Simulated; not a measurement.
# N8Zn4Si4, PBE: a self-consistent calculation at fixed positions

Program: an electronic-structure code (development build), plane waves with its own PAW datasets. The cell is a known structure type with other elements put in, at an estimated volume. It was generated, and needn't be a real material.

## Input

Lengths are in Å, energies in eV and positions fractional. Keys for the starting density, mixing and convergence are left out.

```yaml
crystal:
  lattice:
    - [5.321944, 0.0, 0.0]
    - [0.0, 6.285047, 0.0]
    - [0.0, 0.0, 5.06824]
  atoms:
    - { symbol: "N", position: [0.07, 0.115, 0.365] }
    - { symbol: "N", position: [0.93, 0.885, 0.865] }
    - { symbol: "N", position: [0.43, 0.615, 0.865] }
    - { symbol: "N", position: [0.57, 0.385, 0.365] }
    - { symbol: Zn, position: [0.083, 0.62, 0.0] }
    - { symbol: Zn, position: [0.917, 0.38, 0.5] }
    - { symbol: Zn, position: [0.417, 0.12, 0.5] }
    - { symbol: Zn, position: [0.583, 0.88, 0.0] }
    - { symbol: Si, position: [0.083, 0.125, 0.0] }
    - { symbol: Si, position: [0.917, 0.875, 0.5] }
    - { symbol: Si, position: [0.417, 0.625, 0.5] }
    - { symbol: Si, position: [0.583, 0.375, 0.0] }
    - { symbol: "N", position: [0.095, 0.64, 0.385] }
    - { symbol: "N", position: [0.905, 0.36, 0.885] }
    - { symbol: "N", position: [0.405, 0.14, 0.885] }
    - { symbol: "N", position: [0.595, 0.86, 0.385] }
kpoints:
  mp_grid: { grid: [4, 3, 4], shift: [0.0, 0.5, 0.5] }
magnetization:
  spin_polarized: false
scf:
  occupations: { method: fermi_dirac }
  lower_state_search: "off"
hamiltonian:
  pseudopotentials: { kind: paw }
  xc: pbe
basis:
  ecutwfc: 420
```

## Result

- Free energy: -18901.7343 eV per cell, -1181.3584 eV per atom (its zero depends on the PAW datasets)
- Energy extrapolated to zero smearing: -18901.7343 eV per cell
- Valence electrons: 104
- k-points at the start of the run: 12
- Spin: not polarised

Electrons near each atom are the smooth valence density's integral over a sphere (radii in Å: N 1.02, Zn 1.40, Si 1.40). The spheres may overlap, only waves up to 11 Å⁻¹ are summed, and the values aren't ionic charges.

| Atom | Electrons |
|---|---|
| N 1 | 5.09 |
| N 2 | 5.09 |
| N 3 | 5.09 |
| N 4 | 5.09 |
| Zn 5 | 12.15 |
| Zn 6 | 12.15 |
| Zn 7 | 12.15 |
| Zn 8 | 12.15 |
| Si 9 | 4.77 |
| Si 10 | 4.77 |
| Si 11 | 4.77 |
| Si 12 | 4.77 |
| N 13 | 5.11 |
| N 14 | 5.11 |
| N 15 | 5.11 |
| N 16 | 5.11 |

Long-wave Fourier components of the smooth valence density, as its integral over the cell times exp(-iG·r), in electrons:

| h k l | d, Å | Re | Im |
|---|---|---|---|
| 1 1 0 | 4.061 | -17.4 | 0.00 |
| 1 -1 0 | 4.061 | -17.4 | 0.00 |
| 0 1 1 | 3.945 | 0.22 | 18.9 |
| 0 1 -1 | 3.945 | -0.22 | 18.9 |
| 1 1 1 | 3.169 | -0.09 | 10.2 |
| 1 1 -1 | 3.169 | 0.09 | 10.2 |
| 1 -1 1 | 3.169 | -0.09 | 10.2 |
| 1 -1 -1 | 3.169 | 0.09 | 10.2 |
| 0 2 0 | 3.143 | 1.29 | 0.00 |
| 1 2 0 | 2.706 | -29.7 | 0.00 |
| 1 -2 0 | 2.706 | 29.7 | 0.00 |
| 2 0 0 | 2.661 | 29.9 | 0.00 |
| 0 0 2 | 2.534 | 32.7 | 23.8 |
| 2 1 0 | 2.450 | 19.2 | 0.00 |

This state isn't known to be the ground state.
